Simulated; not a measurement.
# SbO6EuBa2, PBE: a self-consistent calculation at fixed positions

Program: an electronic-structure code (development build), plane waves with its own PAW datasets. The cell is strained, with displaced atoms. It was generated, and needn't be a real material.

## Input

Lengths are in Å, energies in eV and positions fractional. Keys for the starting density, mixing and convergence are left out.

```yaml
crystal:
  lattice:
    - [-0.041001, 4.308187, 4.285519]
    - [4.388883, -0.081355, 4.325873]
    - [4.381367, 4.341024, -0.073838]
  atoms:
    - { symbol: Sb, position: [0.989311, 0.015846, 0.001508] }
    - { symbol: O, position: [0.762509, 0.237487, 0.240145] }
    - { symbol: O, position: [0.235654, 0.752828, 0.224508] }
    - { symbol: O, position: [0.241613, 0.774557, 0.762919] }
    - { symbol: O, position: [0.7601, 0.246409, 0.735653] }
    - { symbol: O, position: [0.269471, 0.230784, 0.744034] }
    - { symbol: O, position: [0.762218, 0.760129, 0.242823] }
    - { symbol: Eu, position: [0.511101, 0.506595, 0.479445] }
    - { symbol: Ba, position: [0.254512, 0.26433, 0.234308] }
    - { symbol: Ba, position: [0.772305, 0.722313, 0.752348] }
kpoints:
  mp_grid: { grid: [4, 4, 4], shift: [0.5, 0.5, 0.5] }
magnetization:
  spin_polarized: false
scf:
  occupations: { method: fermi_dirac }
  lower_state_search: "off"
hamiltonian:
  pseudopotentials: { kind: paw }
  xc: pbe
basis:
  ecutwfc: 420
```

## Result

- Free energy: -30557.8817 eV per cell, -3055.7882 eV per atom (its zero depends on the PAW datasets)
- Energy extrapolated to zero smearing: -30557.4547 eV per cell
- Valence electrons: 88
- k-points at the start of the run: 32
- Spin: not polarised

Electrons near each atom are the smooth valence density's integral over a sphere (radii in Å: Sb 1.40, O 0.95, Eu 1.40, Ba 1.40). The spheres may overlap, only waves up to 11 Å⁻¹ are summed, and the values aren't ionic charges.

| Atom | Electrons |
|---|---|
| Sb 1 | 13.36 |
| O 2 | 5.67 |
| O 3 | 5.64 |
| O 4 | 5.60 |
| O 5 | 5.62 |
| O 6 | 5.61 |
| O 7 | 5.65 |
| Eu 8 | 14.96 |
| Ba 9 | 7.32 |
| Ba 10 | 7.31 |

Long-wave Fourier components of the smooth valence density, as its integral over the cell times exp(-iG·r), in electrons:

| h k l | d, Å | Re | Im |
|---|---|---|---|
| 0 1 0 | 5.097 | -0.76 | -0.66 |
| 0 0 1 | 5.085 | 0.51 | -1.69 |
| 1 0 0 | 5.034 | 0.50 | 1.60 |
| 1 1 1 | 4.971 | 1.80 | -0.65 |
| 0 1 1 | 4.405 | 22.9 | 1.57 |
| 1 0 1 | 4.364 | 23.0 | -0.49 |
| 1 1 0 | 4.341 | 22.8 | -0.88 |
| 0 1 -1 | 3.119 | 16.7 | -1.51 |
| 1 -1 0 | 3.118 | 16.6 | -1.20 |
| 1 0 -1 | 3.104 | 16.6 | -1.89 |
| 1 1 2 | 3.083 | 17.1 | -0.38 |
| 1 2 1 | 3.080 | 16.7 | 1.01 |
| 2 1 1 | 3.038 | 16.6 | -1.74 |
| 0 2 1 | 2.659 | -0.73 | -1.51 |

This state isn't known to be the ground state.
